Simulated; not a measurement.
# Ni6Sn6K2, r2SCAN: a self-consistent calculation at fixed positions

Program: an electronic-structure code (development build), plane waves with its own PAW datasets. The cell is a crystal's, with a point defect. It was generated, and needn't be a real material.

## Input

Lengths are in Å, energies in eV and positions fractional. Keys for the starting density, mixing and convergence are left out.

```yaml
crystal:
  lattice:
    - [4.506244, -0.035505, -0.029061]
    - [-0.058336, 7.424558, -0.036568]
    - [-0.057796, -0.044263, 8.977836]
  atoms:
    - { symbol: Ni, position: [0.237549, 0.270468, 0.071065] }
    - { symbol: Ni, position: [0.758289, 0.746856, 0.912732] }
    - { symbol: Ni, position: [0.267169, 0.499038, 0.566473] }
    - { symbol: Ni, position: [0.274173, 0.962843, 0.587424] }
    - { symbol: Ni, position: [0.762319, 0.463974, 0.427136] }
    - { symbol: Ni, position: [0.744787, 0.051483, 0.410468] }
    - { symbol: Sn, position: [0.224165, 0.254956, 0.379328] }
    - { symbol: K, position: [0.762672, 0.713069, 0.614761] }
    - { symbol: Sn, position: [0.256898, 0.549029, 0.899091] }
    - { symbol: Sn, position: [0.264436, 0.957901, 0.880851] }
    - { symbol: Sn, position: [0.71169, 0.468133, 0.124179] }
    - { symbol: Sn, position: [0.778626, 0.053544, 0.11734] }
    - { symbol: K, position: [0.26574, 0.749999, 0.269124] }
    - { symbol: Sn, position: [0.738249, 0.286893, 0.742544] }
kpoints:
  mp_grid: { grid: [4, 3, 2], shift: [0.5, 0.5, 0.0] }
magnetization:
  spin_polarized: false
scf:
  occupations: { method: cold, width: 0.1042 }
  lower_state_search: "off"
hamiltonian:
  pseudopotentials: { kind: paw }
  xc: r2scan
basis:
  ecutwfc: 500
```

## Result

- Free energy: -74383.4231 eV per cell, -5313.1016 eV per atom (its zero depends on the PAW datasets)
- Energy extrapolated to zero smearing: -74383.4252 eV per cell
- Valence electrons: 210
- k-points at the start of the run: 12
- Spin: not polarised

Electrons near each atom are the smooth valence density's integral over a sphere (radii in Å: Ni 1.38, Sn 1.40, K 1.40). The spheres may overlap, only waves up to 11 Å⁻¹ are summed, and the values aren't ionic charges.

| Atom | Electrons |
|---|---|
| Ni 1 | 17.60 |
| Ni 2 | 17.51 |
| Ni 3 | 17.50 |
| Ni 4 | 17.24 |
| Ni 5 | 17.49 |
| Ni 6 | 17.36 |
| Sn 7 | 12.27 |
| K 8 | 8.09 |
| Sn 9 | 12.32 |
| Sn 10 | 12.23 |
| Sn 11 | 12.26 |
| Sn 12 | 12.22 |
| K 13 | 7.89 |
| Sn 14 | 12.01 |

Long-wave Fourier components of the smooth valence density, as its integral over the cell times exp(-iG·r), in electrons:

| h k l | d, Å | Re | Im |
|---|---|---|---|
| 0 0 1 | 8.977 | -8.93 | 0.67 |
| 0 1 0 | 7.424 | -8.85 | -13.9 |
| 0 1 -1 | 5.749 | 26.1 | 7.94 |
| 0 1 1 | 5.693 | -23.3 | 6.72 |
| 1 0 0 | 4.505 | -2.57 | -0.12 |
| 0 0 2 | 4.489 | 40.7 | 6.99 |
| 1 0 -1 | 4.048 | -11.9 | 4.70 |
| 1 0 1 | 4.006 | 15.4 | -2.39 |
| 1 -1 0 | 3.879 | 9.13 | 0.63 |
| 0 1 -2 | 3.858 | 5.36 | -3.43 |
| 1 1 0 | 3.825 | -6.93 | -4.34 |
| 0 1 2 | 3.824 | -19.2 | 2.17 |
| 0 2 0 | 3.712 | 27.3 | 6.91 |
| 1 -1 -1 | 3.568 | 12.0 | 6.96 |

This state isn't known to be the ground state.
